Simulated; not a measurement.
# S4GaInCdBa2P2Ag2, LDA: a self-consistent calculation at fixed positions

Program: an electronic-structure code (development build), plane waves with its own PAW datasets. The cell is a stack of two films. It was generated, and needn't be a real material.

## Input

Lengths are in Å, energies in eV and positions fractional. Keys for the starting density, mixing and convergence are left out.

```yaml
crystal:
  lattice:
    - [4.22412, 0.012639, -0.008267]
    - [2.123006, 3.660772, -0.003327]
    - [-0.043048, 0.004846, 21.947886]
  atoms:
    - { symbol: S, position: [0.30222, 0.20576, 0.016911] }
    - { symbol: S, position: [0.973123, 0.820087, 0.395723] }
    - { symbol: Ga, position: [0.962626, 0.899066, 0.485539] }
    - { symbol: In, position: [0.937308, 0.898467, 0.245776] }
    - { symbol: Cd, position: [0.317645, 0.221337, 0.11869] }
    - { symbol: S, position: [0.622939, 0.555134, 0.304832] }
    - { symbol: S, position: [0.94939, 0.888953, 0.151167] }
    - { symbol: Ba, position: [0.13293, 0.75766, 0.705616] }
    - { symbol: Ba, position: [0.152476, 0.727295, 0.926924] }
    - { symbol: P, position: [0.456521, 0.078265, 0.81119] }
    - { symbol: P, position: [0.778236, 0.41338, 0.585291] }
    - { symbol: Ag, position: [0.433191, 0.118759, 0.578223] }
    - { symbol: Ag, position: [0.797769, 0.413551, 0.81511] }
kpoints:
  mp_grid: { grid: [5, 5, 1], shift: [0.0, 0.0, 0.5] }
magnetization:
  spin_polarized: false
scf:
  occupations: { method: fermi_dirac }
  lower_state_search: "off"
hamiltonian:
  pseudopotentials: { kind: paw }
  xc: lda
basis:
  ecutwfc: 420
```

## Result

- Free energy: -48691.0931 eV per cell, -3745.4687 eV per atom (its zero depends on the PAW datasets)
- Energy extrapolated to zero smearing: -48691.0481 eV per cell
- Valence electrons: 138
- k-points at the start of the run: 13
- Spin: not polarised

Electrons near each atom are the smooth valence density's integral over a sphere (radii in Å: S 1.32, Ga 1.40, In 1.40, Cd 1.40, Ba 1.40, P 1.39, Ag 1.40). The spheres may overlap, only waves up to 11 Å⁻¹ are summed, and the values aren't ionic charges.

| Atom | Electrons |
|---|---|
| S 1 | 5.42 |
| S 2 | 5.30 |
| Ga 3 | 12.08 |
| In 4 | 11.69 |
| Cd 5 | 18.97 |
| S 6 | 5.03 |
| S 7 | 5.65 |
| Ba 8 | 7.36 |
| Ba 9 | 7.39 |
| P 10 | 4.62 |
| P 11 | 4.48 |
| Ag 12 | 18.25 |
| Ag 13 | 18.32 |

Long-wave Fourier components of the smooth valence density, as its integral over the cell times exp(-iG·r), in electrons:

| h k l | d, Å | Re | Im |
|---|---|---|---|
| 0 0 1 | 21.948 | -0.75 | 4.86 |
| 0 0 2 | 10.974 | -3.21 | -15.3 |
| 0 0 3 | 7.316 | -31.7 | 4.87 |
| 0 0 4 | 5.487 | -6.69 | -25.1 |
| 0 0 5 | 4.390 | 4.65 | 5.85 |
| 1 1 0 | 3.667 | -7.68 | 17.2 |
| 0 0 6 | 3.658 | -6.51 | 24.3 |
| 0 1 0 | 3.654 | 17.5 | -10.9 |
| 1 0 0 | 3.648 | 9.50 | -5.06 |
| 1 1 -1 | 3.619 | -26.0 | -11.2 |
| 1 1 1 | 3.615 | 11.9 | -7.95 |
| 0 1 1 | 3.605 | -8.62 | -27.1 |
| 0 1 -1 | 3.604 | -22.0 | 2.56 |
| 1 0 -1 | 3.600 | 6.31 | -3.33 |

This state isn't known to be the ground state.
